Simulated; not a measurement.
# Tl4Mn2Ge2Cl8, PBEsol +U: a self-consistent calculation at fixed positions

Program: an electronic-structure code (development build), plane waves with its own PAW datasets. The cell is a known structure type with other elements put in, at an estimated volume. It was generated, and needn't be a real material.

## Input

Lengths are in Å, energies in eV and positions fractional. Keys for the starting density, mixing and convergence are left out.

```yaml
crystal:
  lattice:
    - [-8.01341265, 8.01341265, 6.64333806]
    - [4.00670632, -4.00670632, 3.32166903]
    - [4.00670632, 4.00670632, -3.32166903]
  atoms:
    - { symbol: Tl, position: [0.25, 0.0, 0.5] }
    - { symbol: Tl, position: [0.75, 0.0, 0.5] }
    - { symbol: Tl, position: [0.0, 0.5, 0.5] }
    - { symbol: Tl, position: [0.5, 0.5, 0.5] }
    - { symbol: Mn, position: [0.25, 0.5, 0.0] }
    - { symbol: Mn, position: [0.75, 0.5, 0.0] }
    - { symbol: Ge, position: [0.0, 0.0, 0.0] }
    - { symbol: Ge, position: [0.5, 0.0, 0.0] }
    - { symbol: Cl, position: [0.20224, 0.40448, 0.34576] }
    - { symbol: Cl, position: [0.70224, 0.40448, 0.34576] }
    - { symbol: Cl, position: [0.29776, 0.94128, 0.0] }
    - { symbol: Cl, position: [0.79776, 0.94128, 0.0] }
    - { symbol: Cl, position: [0.02936, 0.05872, 0.65424] }
    - { symbol: Cl, position: [0.52936, 0.05872, 0.65424] }
    - { symbol: Cl, position: [0.47064, 0.59552, 0.0] }
    - { symbol: Cl, position: [0.97064, 0.59552, 0.0] }
kpoints:
  mp_grid: { grid: [2, 4, 3], shift: [0.5, 0.0, 0.5] }
magnetization:
  spin_polarized: false
scf:
  occupations: { method: gaussian, width: 0.0225 }
hamiltonian:
  pseudopotentials: { kind: paw }
  xc: pbesol
  hubbard:
    projectors: all-electron-ortho-atomic
    sites: [{ species: Mn, l: d, u: 3.48, j: 0.75 }]
basis:
  ecutwfc: 420
```

## Result

- Free energy: -69910.0933 eV per cell, -4369.3808 eV per atom (its zero depends on the PAW datasets)
- Energy extrapolated to zero smearing: -69910.0932 eV per cell
- Valence electrons: 166
- k-points at the start of the run: 12 (the crystal's symmetry wasn't imposed)
- Spin: not polarised

Electrons near each atom are the smooth valence density's integral over a sphere (radii in Å: Tl 1.40, Mn 1.40, Ge 1.40, Cl 1.28). The spheres may overlap, only waves up to 11 Å⁻¹ are summed, and the values aren't ionic charges.

| Atom | Electrons |
|---|---|
| Tl 1 | 11.15 |
| Tl 2 | 11.15 |
| Tl 3 | 11.15 |
| Tl 4 | 11.14 |
| Mn 5 | 13.89 |
| Mn 6 | 13.89 |
| Ge 7 | 12.61 |
| Ge 8 | 12.60 |
| Cl 9 | 6.17 |
| Cl 10 | 6.17 |
| Cl 11 | 6.17 |
| Cl 12 | 6.17 |
| Cl 13 | 6.17 |
| Cl 14 | 6.17 |
| Cl 15 | 6.17 |
| Cl 16 | 6.17 |

Eigenvalues of the Hubbard occupation matrices (for one spin):

- Mn 5 3d: 0.04 0.04 0.95 0.96 0.97
- Mn 6 3d: 0.04 0.04 0.95 0.96 0.97

Long-wave Fourier components of the smooth valence density, as its integral over the cell times exp(-iG·r), in electrons:

| h k l | d, Å | Re | Im |
|---|---|---|---|
| 1 0 0 | 10.229 | -0.03 | 0.00 |
| 1 0 -1 | 6.308 | 0.03 | 0.00 |
| 2 -1 0 | 5.666 | 18.5 | 0.07 |
| 0 0 1 | 5.666 | 18.5 | -0.06 |
| 2 0 0 | 5.114 | 0.25 | -0.01 |
| 2 0 -1 | 5.114 | 0.24 | -0.06 |
| 0 1 -1 | 5.114 | 0.23 | 0.01 |
| 0 1 0 | 5.114 | 0.24 | 0.06 |
| 1 -1 1 | 4.957 | 0.10 | 0.00 |
| 1 1 -1 | 4.269 | 0.02 | 0.00 |
| 3 -1 0 | 4.215 | -0.11 | 0.00 |
| 1 0 1 | 4.215 | -0.12 | 0.00 |
| 2 -1 1 | 4.007 | 59.8 | 0.01 |
| 2 -1 -1 | 4.007 | 59.8 | 0.12 |

This state isn't known to be the ground state.
